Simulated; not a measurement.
# Ni2C2Sm, a composed functional: a self-consistent calculation at fixed positions

Program: an electronic-structure code (development build), plane waves with its own PAW datasets. The cell is a known structure type with other elements put in, at an estimated volume. It was generated, and needn't be a real material.

## Input

Lengths are in Å, energies in eV and positions fractional. Keys for the starting density, mixing and convergence are left out.

```yaml
crystal:
  lattice:
    - [0.0, 3.586053, 0.0]
    - [3.586053, 0.0, 0.0]
    - [1.793027, 1.793027, -4.366487]
  atoms:
    - { symbol: Ni, position: [0.75, 0.25, 0.5] }
    - { symbol: Ni, position: [0.25, 0.75, 0.5] }
    - { symbol: C, position: [0.375, 0.375, 0.25] }
    - { symbol: C, position: [0.625, 0.625, 0.75] }
    - { symbol: Sm, position: [0.0, 0.0, 0.0] }
kpoints:
  mp_grid: { grid: [3, 3, 3], shift: [0, 0, 0] }
magnetization:
  spin_polarized: false
scf:
  occupations: { method: fermi_dirac }
hamiltonian:
  pseudopotentials: { kind: paw }
  xc:
    exchange: pbe
    correlation: pbe
    exx: { coeff: 0.333, omega: 0.315 }
basis:
  ecutwfc: 420
```

## Result

The hybrid ran on the mesh above. Its free energy and density were then corrected to a 5×5×4 mesh, by adding the change that a PBE run showed between the two meshes.

- Free energy: -20414.7743 eV per cell, -4082.9549 eV per atom (its zero depends on the PAW datasets)
- Valence electrons: 60
- Spin: not polarised

Electrons near each atom are the smooth valence density's integral over a sphere (radii in Å: Ni 1.38, C 1.06, Sm 1.40). The spheres may overlap, only waves up to 11 Å⁻¹ are summed, and the values aren't ionic charges.

| Atom | Electrons |
|---|---|
| Ni 1 | 18.33 |
| Ni 2 | 18.33 |
| C 3 | 3.58 |
| C 4 | 3.58 |
| Sm 5 | 13.81 |

Long-wave Fourier components of the smooth valence density, as its integral over the cell times exp(-iG·r), in electrons:

| h k l | d, Å | Re | Im |
|---|---|---|---|
| 0 0 1 | 4.367 | -19.7 | 0.00 |
| 0 1 0 | 3.317 | 5.91 | 0.00 |
| 0 1 1 | 3.317 | 5.91 | 0.00 |
| 1 0 0 | 3.317 | 5.92 | 0.00 |
| 1 0 1 | 3.317 | 5.92 | 0.00 |
| 1 1 1 | 2.536 | -14.2 | 0.00 |
| 1 -1 0 | 2.536 | -14.2 | 0.00 |
| 0 1 2 | 2.260 | 8.29 | 0.00 |
| 0 1 -1 | 2.260 | 8.29 | 0.00 |
| 1 0 2 | 2.260 | 8.29 | 0.00 |
| 1 0 -1 | 2.260 | 8.29 | 0.00 |
| 1 1 0 | 2.193 | 28.6 | 0.00 |
| 1 1 2 | 2.193 | 28.6 | 0.00 |
| 1 -1 1 | 2.193 | 28.6 | 0.00 |

This state isn't known to be the ground state.
